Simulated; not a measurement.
# HfP, PBE with spin-orbit coupling: a self-consistent calculation at fixed positions

Program: an electronic-structure code (development build), plane waves with its own PAW datasets. The cell is a known structure type with other elements put in, then strained and with its atoms displaced. It was generated, and needn't be a real material.

## Input

Lengths are in Å, energies in eV and positions fractional. Keys for the starting density, mixing and convergence are left out.

```yaml
crystal:
  lattice:
    - [0.009452, 2.458543, 2.527536]
    - [2.528256, 0.00032, 2.536668]
    - [2.549604, 2.489022, -0.021028]
  atoms:
    - { symbol: Hf, position: [0.012294, 0.007101, 0.004303] }
    - { symbol: P, position: [0.517731, 0.491926, 0.495317] }
kpoints:
  mp_grid: { grid: [6, 6, 6], shift: [0.0, 0.5, 0.5] }
magnetization:
  noncollinear: true
  spin_orbit: true
scf:
  occupations: { method: fermi_dirac, width: 0.0647 }
hamiltonian:
  pseudopotentials: { kind: paw_fr }
  xc: pbe
basis:
  ecutwfc: 420
```

## Result

- Free energy: -16497.8249 eV per cell, -8248.9125 eV per atom (its zero depends on the PAW datasets)
- Energy extrapolated to zero smearing: -16497.8184 eV per cell
- Valence electrons: 31
- k-points at the start of the run: 108
- Spin: spinor wavefunctions, with every site's spin moment under 0.01 μB

Electrons near each atom are the smooth valence density's integral over a sphere (radii in Å: Hf 1.40, P 1.39). The spheres may overlap, only waves up to 11 Å⁻¹ are summed, and the values aren't ionic charges.

| Atom | Electrons |
|---|---|
| Hf 1 | 24.35 |
| P 2 | 5.23 |

Long-wave Fourier components of the smooth valence density, as the integral over the cell of the density times exp(-iG·r), in electrons:

| h k l | d, Å | Re | Im |
|---|---|---|---|
| 0 0 1 | 2.934 | 15.4 | -0.52 |
| 1 1 1 | 2.901 | 15.1 | -2.49 |
| 0 1 0 | 2.901 | 15.3 | -0.86 |
| 1 0 0 | 2.886 | 15.2 | -1.12 |
| 1 1 0 | 2.542 | 16.5 | -1.94 |
| 0 1 1 | 2.534 | 16.5 | -1.00 |
| 1 0 1 | 2.473 | 16.0 | -1.65 |
| 1 0 -1 | 1.799 | 10.6 | -0.55 |
| 1 2 1 | 1.791 | 10.4 | -2.00 |
| 0 1 -1 | 1.784 | 10.5 | -0.18 |
| 1 1 2 | 1.781 | 10.3 | -1.81 |
| 2 1 1 | 1.762 | 10.0 | -2.30 |
| 1 -1 0 | 1.759 | 10.2 | -0.34 |
| 1 1 -1 | 1.538 | 8.38 | -0.78 |

This state isn't known to be the ground state.
